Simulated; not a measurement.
# Y2O4Cu2, PBEsol: a self-consistent calculation at fixed positions

Program: an electronic-structure code (development build), plane waves with its own PAW datasets. The cell matches entry 1531596 of the Crystallography Open Database, at 1.007 times its volume per atom.

## Input

Lengths are in Å, energies in eV and positions fractional. Keys for the starting density, mixing and convergence are left out.

```yaml
crystal:
  lattice:
    - [1.773278, 3.071404, 0.0]
    - [-1.773278, 3.071404, 0.0]
    - [0.0, 0.0, 11.428318]
  atoms:
    - { symbol: "Y", position: [0.0, 0.0, 0.0] }
    - { symbol: "Y", position: [0.0, 0.0, 0.5] }
    - { symbol: O, position: [0.3333, 0.3334, 0.0905] }
    - { symbol: O, position: [0.6666, 0.6667, 0.5905] }
    - { symbol: O, position: [0.3333, 0.3334, 0.4095] }
    - { symbol: O, position: [0.6667, 0.6667, 0.9095] }
    - { symbol: Cu, position: [0.3333, 0.3334, 0.25] }
    - { symbol: Cu, position: [0.6666, 0.6667, 0.75] }
kpoints:
  mp_grid: { grid: [6, 6, 2], shift: [0.0, 0.0, 0.5] }
magnetization:
  spin_polarized: false
scf:
  occupations: { method: fermi_dirac }
  lower_state_search: "off"
hamiltonian:
  pseudopotentials: { kind: paw }
  xc: pbesol
basis:
  ecutwfc: 420
```

## Result

- Free energy: -23020.0721 eV per cell, -2877.5090 eV per atom (its zero depends on the PAW datasets)
- Energy extrapolated to zero smearing: -23020.0721 eV per cell
- Valence electrons: 84
- k-points at the start of the run: 36
- Spin: not polarised

Electrons near each atom are the smooth valence density's integral over a sphere (radii in Å: Y 1.40, O 0.95, Cu 1.40). The spheres may overlap, only waves up to 11 Å⁻¹ are summed, and the values aren't ionic charges.

| Atom | Electrons |
|---|---|
| Y 1 | 9.03 |
| Y 2 | 9.03 |
| O 3 | 5.72 |
| O 4 | 5.72 |
| O 5 | 5.72 |
| O 6 | 5.72 |
| Cu 7 | 19.04 |
| Cu 8 | 19.04 |

Long-wave Fourier components of the smooth valence density, as its integral over the cell times exp(-iG·r), in electrons:

| h k l | d, Å | Re | Im |
|---|---|---|---|
| 0 0 2 | 5.714 | -8.37 | 0.00 |
| 0 1 0 | 3.071 | -13.1 | 0.01 |
| 1 0 0 | 3.071 | -13.1 | -0.01 |
| 1 1 0 | 3.071 | -13.1 | 0.00 |
| 0 1 1 | 2.966 | -33.3 | 0.01 |
| 0 1 -1 | 2.966 | 33.3 | -0.01 |
| 1 0 1 | 2.966 | -33.3 | -0.01 |
| 1 0 -1 | 2.966 | 33.3 | 0.01 |
| 1 1 1 | 2.966 | 33.3 | 0.00 |
| 1 1 -1 | 2.966 | -33.3 | 0.00 |
| 0 0 4 | 2.857 | 27.4 | 0.00 |
| 0 1 2 | 2.705 | 19.6 | 0.00 |
| 0 1 -2 | 2.705 | 19.6 | 0.00 |
| 1 0 2 | 2.705 | 19.6 | 0.01 |

This state isn't known to be the ground state.
